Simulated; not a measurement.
# O6W2, PBE: a self-consistent calculation at fixed positions

Program: an electronic-structure code (development build), plane waves with its own PAW datasets. The cell is strained, with displaced atoms. It was generated, and needn't be a real material.

## Input

Lengths are in Å, energies in eV and positions fractional. Keys for the starting density, mixing and convergence are left out.

```yaml
crystal:
  lattice:
    - [5.54996234, -0.08869255, -0.07393755]
    - [-0.08869255, 5.64324893, 0.02398071]
    - [-0.04981938, 0.01615829, 3.77849993]
  atoms:
    - { symbol: O, position: [0.22899406, 0.23398074, 0.49216785] }
    - { symbol: O, position: [0.75121278, 0.75028347, 0.52201385] }
    - { symbol: W, position: [0.24254823, 0.22446522, 0.97707729] }
    - { symbol: W, position: [0.74361975, 0.76877964, 0.05013242] }
    - { symbol: O, position: [0.9937431, 0.00477758, 0.98664741] }
    - { symbol: O, position: [0.47915039, 0.00246514, 0.96064105] }
    - { symbol: O, position: [0.49973684, 0.51626318, 0.97337779] }
    - { symbol: O, position: [0.04102609, 0.50602456, 0.04540029] }
kpoints:
  mp_grid: { grid: [3, 3, 5], shift: [0.0, 0.5, 0.0] }
magnetization:
  spin_polarized: false
scf:
  occupations: { method: cold, width: 0.0869 }
  lower_state_search: "off"
hamiltonian:
  pseudopotentials: { kind: paw }
  xc: pbe
basis:
  ecutwfc: 420
```

## Result

- Free energy: -24174.8523 eV per cell, -3021.8565 eV per atom (its zero depends on the PAW datasets)
- Energy extrapolated to zero smearing: -24174.8523 eV per cell
- Valence electrons: 64
- k-points at the start of the run: 23
- Spin: not polarised

Electrons near each atom are the smooth valence density's integral over a sphere (radii in Å: O 0.95, W 1.40). The spheres may overlap, only waves up to 11 Å⁻¹ are summed, and the values aren't ionic charges.

| Atom | Electrons |
|---|---|
| O 1 | 5.82 |
| O 2 | 5.82 |
| W 3 | 13.45 |
| W 4 | 13.07 |
| O 5 | 5.84 |
| O 6 | 5.76 |
| O 7 | 5.63 |
| O 8 | 5.58 |

Long-wave Fourier components of the smooth valence density, as its integral over the cell times exp(-iG·r), in electrons:

| h k l | d, Å | Re | Im |
|---|---|---|---|
| 0 1 0 | 5.641 | 3.51 | 0.60 |
| 1 0 0 | 5.546 | 0.74 | -1.95 |
| 1 -1 0 | 4.019 | 28.3 | 1.81 |
| 1 1 0 | 3.894 | -27.3 | -1.90 |
| 0 0 1 | 3.777 | 26.5 | 0.07 |
| 1 0 -1 | 3.161 | -3.05 | 0.84 |
| 0 1 1 | 3.150 | 4.21 | 2.12 |
| 0 1 -1 | 3.127 | -0.85 | -1.72 |
| 1 0 1 | 3.085 | 1.65 | -4.35 |
| 0 2 0 | 2.821 | -4.12 | -3.00 |
| 1 -1 -1 | 2.787 | 3.59 | 0.68 |
| 2 0 0 | 2.773 | -5.01 | -2.86 |
| 1 1 -1 | 2.729 | -4.32 | -1.49 |
| 1 -1 1 | 2.719 | 4.92 | 1.59 |

This state isn't known to be the ground state.
